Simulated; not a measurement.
# Br4In2, r2SCAN: a self-consistent calculation at fixed positions

Program: an electronic-structure code (development build), plane waves with its own PAW datasets. The cell is a known structure type with other elements put in, at an estimated volume. It was generated, and needn't be a real material.

## Input

Lengths are in Å, energies in eV and positions fractional. Keys for the starting density, mixing and convergence are left out.

```yaml
crystal:
  lattice:
    - [0.0, 0.0, 5.970009]
    - [6.036254, 0.0, 0.0]
    - [3.018127, 5.600524, -2.985005]
  atoms:
    - { symbol: Br, position: [0.11171, 0.09529, 0.22342] }
    - { symbol: Br, position: [0.88829, 0.90471, 0.77658] }
    - { symbol: Br, position: [0.38829, 0.31871, 0.77658] }
    - { symbol: Br, position: [0.61171, 0.68129, 0.22342] }
    - { symbol: In, position: [0.25, 0.0, 0.0] }
    - { symbol: In, position: [0.75, 0.0, 0.0] }
kpoints:
  mp_grid: { grid: [4, 4, 3], shift: [0.0, 0.5, 0.0] }
magnetization:
  spin_polarized: false
scf:
  occupations: { method: fermi_dirac, width: 0.0156 }
  lower_state_search: "off"
hamiltonian:
  pseudopotentials: { kind: paw }
  xc: r2scan
basis:
  ecutwfc: 500
```

## Result

- Free energy: -22390.3131 eV per cell, -3731.7188 eV per atom (its zero depends on the PAW datasets)
- Energy extrapolated to zero smearing: -22390.3111 eV per cell
- Valence electrons: 54
- k-points at the start of the run: 24
- Spin: not polarised

Electrons near each atom are the smooth valence density's integral over a sphere (radii in Å: Br 1.40, In 1.40). The spheres may overlap, only waves up to 11 Å⁻¹ are summed, and the values aren't ionic charges.

| Atom | Electrons |
|---|---|
| Br 1 | 6.41 |
| Br 2 | 6.41 |
| Br 3 | 6.41 |
| Br 4 | 6.41 |
| In 5 | 12.20 |
| In 6 | 12.20 |

Long-wave Fourier components of the smooth valence density, as the integral over the cell of the density times exp(-iG·r), in electrons:

| h k l | d, Å | Re | Im |
|---|---|---|---|
| 0 0 1 | 5.601 | 25.0 | 0.00 |
| 0 1 0 | 5.314 | 25.3 | 0.00 |
| 0 1 1 | 5.314 | 25.3 | 0.00 |
| 1 -1 0 | 3.383 | 13.2 | 0.00 |
| 1 1 1 | 3.383 | -13.2 | 0.00 |
| 1 1 -1 | 3.383 | 13.2 | 0.00 |
| 1 -1 -2 | 3.383 | -13.2 | 0.00 |
| 0 1 2 | 3.175 | 14.1 | 0.00 |
| 0 1 -1 | 3.175 | 14.1 | 0.00 |
| 0 2 1 | 3.018 | 5.49 | 0.00 |
| 2 0 -1 | 2.985 | -3.59 | 0.00 |
| 0 0 2 | 2.800 | 5.01 | 0.00 |
| 0 2 0 | 2.657 | 12.2 | 0.00 |
| 0 2 2 | 2.657 | 12.2 | 0.00 |

This state isn't known to be the ground state.
